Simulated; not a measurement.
# Er2Ir4, PBE: a self-consistent calculation at fixed positions

Program: an electronic-structure code (development build), plane waves with its own PAW datasets. The cell matches entry 1524289 of the Crystallography Open Database, at 0.972 times its volume per atom.

## Input

Lengths are in Å, energies in eV and positions fractional. Keys for the starting density, mixing and convergence are left out.

```yaml
crystal:
  lattice:
    - [0.0, 3.70133012, 3.70133012]
    - [3.70133012, 0.0, 3.70133012]
    - [3.70133012, 3.70133012, 0.0]
  atoms:
    - { symbol: Er, position: [0.0, 0.0, 0.0], spin: 3.0 }
    - { symbol: Er, position: [0.25, 0.25, 0.25], spin: -3.0 }
    - { symbol: Ir, position: [0.625, 0.625, 0.625], spin: 1.0 }
    - { symbol: Ir, position: [0.125, 0.625, 0.625], spin: -1.0 }
    - { symbol: Ir, position: [0.625, 0.625, 0.125], spin: 1.0 }
    - { symbol: Ir, position: [0.625, 0.125, 0.625], spin: -1.0 }
kpoints:
  mp_grid: { grid: [4, 4, 4], shift: [0.0, 0.0, 0.0] }
magnetization:
  spin_polarized: true
scf:
  occupations: { method: tetrahedron }
hamiltonian:
  pseudopotentials: { kind: paw }
  xc: pbe
basis:
  ecutwfc: 420
```

## Result

- Free energy: -71919.7035 eV per cell, -11986.6173 eV per atom (its zero depends on the PAW datasets)
- Valence electrons: 112
- k-points at the start of the run: 36 (the crystal's symmetry wasn't imposed)
- Spin: collinear
- Total spin moment of the cell: about 0.0 μB

Electrons near each atom are the smooth valence density's integral over a sphere (radii in Å: Er 1.40, Ir 1.40). The spheres may overlap, only waves up to 11 Å⁻¹ are summed, and the values aren't ionic charges. The spin moments are the program's own, from other spheres that don't overlap.

| Atom | Electrons | Spin moment, μB |
|---|---|---|
| Er 1 | 20.09 | 2.68 |
| Er 2 | 20.09 | -2.68 |
| Ir 3 | 16.29 | 0.00 |
| Ir 4 | 16.29 | 0.00 |
| Ir 5 | 16.29 | 0.00 |
| Ir 6 | 16.29 | 0.00 |

Long-wave Fourier components of the smooth valence density, as its integral over the cell times exp(-iG·r), in electrons:

| h k l | d, Å | Re | Im |
|---|---|---|---|
| 0 0 1 | 4.274 | -0.83 | 0.83 |
| 0 1 0 | 4.274 | -0.83 | 0.83 |
| 1 0 0 | 4.274 | -0.83 | 0.83 |
| 1 1 1 | 4.274 | -0.83 | -0.83 |
| 0 1 -1 | 2.617 | 26.1 | 0.00 |
| 1 0 -1 | 2.617 | 26.1 | 0.00 |
| 1 1 2 | 2.617 | 26.1 | 0.00 |
| 1 2 1 | 2.617 | 26.1 | 0.00 |
| 1 -1 0 | 2.617 | 26.1 | 0.00 |
| 2 1 1 | 2.617 | 26.1 | 0.00 |
| 1 1 -1 | 2.232 | 21.1 | -21.1 |
| 1 2 0 | 2.232 | 21.1 | 21.1 |
| 2 1 0 | 2.232 | 21.1 | 21.1 |
| 2 2 1 | 2.232 | 21.1 | -21.1 |

This state isn't known to be the ground state. An open f shell has many self-consistent states, and a run often ends in a higher one.
